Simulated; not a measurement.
# As4Ge2Bi2, r2SCAN: a self-consistent calculation at fixed positions

Program: an electronic-structure code (development build), plane waves with its own PAW datasets. The cell is a known structure type with other elements put in, at an estimated volume. It was generated, and needn't be a real material.

## Input

Lengths are in Å, energies in eV and positions fractional. Keys for the starting density, mixing and convergence are left out.

```yaml
crystal:
  lattice:
    - [0.0, 6.160238, 0.0]
    - [6.160238, 0.0, 0.0]
    - [3.080119, 3.080119, -6.057024]
  atoms:
    - { symbol: As, position: [0.375, 0.389, 0.75] }
    - { symbol: As, position: [0.611, 0.125, 0.25] }
    - { symbol: As, position: [0.875, 0.861, 0.75] }
    - { symbol: As, position: [0.139, 0.625, 0.25] }
    - { symbol: Ge, position: [0.5, 0.5, 0.0] }
    - { symbol: Ge, position: [0.25, 0.75, 0.5] }
    - { symbol: Bi, position: [0.0, 0.0, 0.0] }
    - { symbol: Bi, position: [0.75, 0.25, 0.5] }
kpoints:
  mp_grid: { grid: [4, 4, 3], shift: [0.0, 0.0, 0.5] }
magnetization:
  spin_polarized: false
scf:
  occupations: { method: fermi_dirac, width: 0.1479 }
  lower_state_search: "off"
hamiltonian:
  pseudopotentials: { kind: paw }
  xc: r2scan
basis:
  ecutwfc: 500
```

## Result

- Free energy: -52883.2141 eV per cell, -6610.4018 eV per atom (its zero depends on the PAW datasets)
- Energy extrapolated to zero smearing: -52883.0436 eV per cell
- Valence electrons: 118
- k-points at the start of the run: 17
- Spin: not polarised

Electrons near each atom are the smooth valence density's integral over a sphere (radii in Å: As 1.40, Ge 1.40, Bi 1.40). The spheres may overlap, only waves up to 11 Å⁻¹ are summed, and the values aren't ionic charges.

| Atom | Electrons |
|---|---|
| As 1 | 14.09 |
| As 2 | 14.09 |
| As 3 | 14.09 |
| As 4 | 14.09 |
| Ge 5 | 12.76 |
| Ge 6 | 12.76 |
| Bi 7 | 12.90 |
| Bi 8 | 12.90 |

Long-wave Fourier components of the smooth valence density, as its integral over the cell times exp(-iG·r), in electrons:

| h k l | d, Å | Re | Im |
|---|---|---|---|
| 0 1 0 | 5.491 | -1.86 | 1.86 |
| 0 1 1 | 5.491 | -1.86 | -1.86 |
| 1 0 0 | 5.491 | -1.86 | -1.86 |
| 1 0 1 | 5.491 | -1.86 | 1.86 |
| 1 1 0 | 3.536 | 39.3 | 44.2 |
| 1 1 2 | 3.536 | 39.3 | -44.2 |
| 1 -1 1 | 3.536 | 39.3 | 44.2 |
| 1 -1 -1 | 3.536 | 39.3 | -44.2 |
| 0 1 2 | 3.377 | -0.03 | 0.03 |
| 0 1 -1 | 3.377 | -0.03 | -0.03 |
| 1 0 2 | 3.377 | -0.03 | -0.03 |
| 1 0 -1 | 3.377 | -0.03 | 0.03 |
| 0 2 1 | 3.080 | -4.80 | -0.01 |
| 2 0 1 | 3.080 | -4.80 | -0.01 |

This state isn't known to be the ground state.
